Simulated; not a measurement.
# Ga8Sr2, PBE: a self-consistent calculation at fixed positions

Program: an electronic-structure code (development build), plane waves with its own PAW datasets. The cell is a known structure type with other elements put in, then strained and with its atoms displaced. It was generated, and needn't be a real material.

## Input

Lengths are in Å, energies in eV and positions fractional. Keys for the starting density, mixing and convergence are left out.

```yaml
crystal:
  lattice:
    - [4.155636, 0.041368, -0.056877]
    - [2.000006, -7.971423, -0.141724]
    - [0.086958, -0.092081, -6.373188]
  atoms:
    - { symbol: Ga, position: [0.122619, 0.580032, 0.990236] }
    - { symbol: Ga, position: [0.82973, 0.424381, 0.470853] }
    - { symbol: Ga, position: [0.769589, 0.413431, 0.046472] }
    - { symbol: Ga, position: [0.214127, 0.606069, 0.503002] }
    - { symbol: Ga, position: [0.645845, 0.806222, 0.687926] }
    - { symbol: Ga, position: [0.441491, 0.187049, 0.255512] }
    - { symbol: Ga, position: [0.049599, 0.023742, 0.006955] }
    - { symbol: Ga, position: [0.038982, 0.993201, 0.487281] }
    - { symbol: Sr, position: [0.332795, 0.236862, 0.810666] }
    - { symbol: Sr, position: [0.617475, 0.822871, 0.260366] }
kpoints:
  mp_grid: { grid: [5, 3, 3], shift: [0.0, 0.0, 0.5] }
magnetization:
  spin_polarized: false
scf:
  occupations: { method: fermi_dirac }
  lower_state_search: "off"
hamiltonian:
  pseudopotentials: { kind: paw }
  xc: pbe
basis:
  ecutwfc: 420
```

## Result

- Free energy: -37351.8652 eV per cell, -3735.1865 eV per atom (its zero depends on the PAW datasets)
- Energy extrapolated to zero smearing: -37351.7813 eV per cell
- Valence electrons: 124
- k-points at the start of the run: 23
- Spin: not polarised

Electrons near each atom are the smooth valence density's integral over a sphere (radii in Å: Ga 1.40, Sr 1.40). The spheres may overlap, only waves up to 11 Å⁻¹ are summed, and the values aren't ionic charges.

| Atom | Electrons |
|---|---|
| Ga 1 | 12.05 |
| Ga 2 | 11.98 |
| Ga 3 | 12.18 |
| Ga 4 | 12.02 |
| Ga 5 | 11.84 |
| Ga 6 | 11.89 |
| Ga 7 | 11.94 |
| Ga 8 | 11.91 |
| Sr 9 | 8.28 |
| Sr 10 | 8.35 |

Long-wave Fourier components of the smooth valence density, as its integral over the cell times exp(-iG·r), in electrons:

| h k l | d, Å | Re | Im |
|---|---|---|---|
| 0 1 0 | 7.988 | -3.82 | -0.44 |
| 0 0 1 | 6.369 | -2.66 | -7.53 |
| 0 1 1 | 5.052 | -12.0 | -12.0 |
| 0 1 -1 | 4.911 | 7.82 | -9.94 |
| 1 0 0 | 4.040 | 12.3 | -0.35 |
| 1 1 0 | 4.000 | -3.61 | -2.50 |
| 0 2 0 | 3.994 | 14.1 | -0.08 |
| 1 0 1 | 3.442 | 4.95 | 1.36 |
| 1 1 1 | 3.441 | -1.22 | -2.72 |
| 0 2 1 | 3.429 | -0.57 | -9.53 |
| 1 0 -1 | 3.382 | 1.20 | -4.98 |
| 0 2 -1 | 3.341 | 5.74 | 0.05 |
| 1 1 -1 | 3.337 | -1.72 | 4.62 |
| 1 -1 0 | 3.308 | -1.40 | -8.04 |

This state isn't known to be the ground state.
